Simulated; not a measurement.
# MnSr7S8, PBE: a self-consistent calculation at fixed positions

Program: an electronic-structure code (development build), plane waves with its own PAW datasets. The cell is a crystal's, with a point defect. It was generated, and needn't be a real material.

## Input

Lengths are in Å, energies in eV and positions fractional. Keys for the starting density, mixing and convergence are left out.

```yaml
crystal:
  lattice:
    - [0.0, 5.99182934, 5.99182934]
    - [5.99182934, 0.0, 5.99182934]
    - [5.99182934, 5.99182934, 0.0]
  atoms:
    - { symbol: Mn, position: [0.0, 0.0, 0.0], spin: 5.0 }
    - { symbol: Sr, position: [0.0, 0.0, 0.5] }
    - { symbol: Sr, position: [0.0, 0.5, 0.0] }
    - { symbol: Sr, position: [0.0, 0.5, 0.5] }
    - { symbol: Sr, position: [0.5, 0.0, 0.0] }
    - { symbol: Sr, position: [0.5, 0.0, 0.5] }
    - { symbol: Sr, position: [0.5, 0.5, 0.0] }
    - { symbol: Sr, position: [0.5, 0.5, 0.5] }
    - { symbol: S, position: [0.25, 0.25, 0.25] }
    - { symbol: S, position: [0.249648275, 0.249648275, 0.750351725] }
    - { symbol: S, position: [0.249648275, 0.750351725, 0.249648275] }
    - { symbol: S, position: [0.249648275, 0.750351725, 0.750351725] }
    - { symbol: S, position: [0.750351725, 0.249648275, 0.249648275] }
    - { symbol: S, position: [0.750351725, 0.249648275, 0.750351725] }
    - { symbol: S, position: [0.750351725, 0.750351725, 0.249648275] }
    - { symbol: S, position: [0.75, 0.75, 0.75] }
kpoints:
  mp_grid: { grid: [3, 3, 3], shift: [0.0, 0.0, 0.0] }
magnetization:
  spin_polarized: true
scf:
  occupations: { method: gaussian, width: 0.0104 }
hamiltonian:
  pseudopotentials: { kind: paw }
  xc: pbe
basis:
  ecutwfc: 420
```

## Result

- Free energy: -35955.0491 eV per cell, -2247.1906 eV per atom (its zero depends on the PAW datasets)
- Energy extrapolated to zero smearing: -35955.0491 eV per cell
- Valence electrons: 133
- k-points at the start of the run: 4
- Spin: collinear
- Total spin moment of the cell: about 5.0 μB

Electrons near each atom are the smooth valence density's integral over a sphere (radii in Å: Mn 1.40, Sr 1.40, S 1.32). The spheres may overlap, only waves up to 11 Å⁻¹ are summed, and the values aren't ionic charges. The spin moments are the program's own, from other spheres that don't overlap.

| Atom | Electrons | Spin moment, μB |
|---|---|---|
| Mn 1 | 13.47 | 4.59 |
| Sr 2 | 8.04 | 0.00 |
| Sr 3 | 8.04 | 0.00 |
| Sr 4 | 8.04 | 0.00 |
| Sr 5 | 8.04 | 0.00 |
| Sr 6 | 8.04 | 0.00 |
| Sr 7 | 8.04 | 0.00 |
| Sr 8 | 8.04 | 0.01 |
| S 9 | 5.38 | 0.00 |
| S 10 | 5.33 | 0.03 |
| S 11 | 5.33 | 0.03 |
| S 12 | 5.33 | 0.03 |
| S 13 | 5.33 | 0.03 |
| S 14 | 5.33 | 0.03 |
| S 15 | 5.33 | 0.03 |
| S 16 | 5.38 | 0.00 |

Long-wave Fourier components of the smooth valence density, as its integral over the cell times exp(-iG·r), in electrons:

| h k l | d, Å | Re | Im |
|---|---|---|---|
| 0 1 0 | 6.919 | 5.47 | 0.00 |
| 1 0 0 | 6.919 | 5.47 | 0.00 |
| 1 1 1 | 6.919 | 5.47 | 0.00 |
| 0 0 1 | 6.919 | 5.47 | 0.00 |
| 0 1 1 | 5.992 | 5.40 | 0.00 |
| 1 0 1 | 5.992 | 5.40 | 0.00 |
| 1 1 0 | 5.992 | 5.40 | 0.00 |
| 1 1 2 | 4.237 | 5.61 | 0.00 |
| 1 -1 0 | 4.237 | 5.61 | 0.00 |
| 0 1 -1 | 4.237 | 5.61 | 0.00 |
| 1 0 -1 | 4.237 | 5.61 | 0.00 |
| 1 2 1 | 4.237 | 5.61 | 0.00 |
| 2 1 1 | 4.237 | 5.61 | 0.00 |
| 0 2 1 | 3.613 | 5.63 | 0.00 |

This state isn't known to be the ground state.
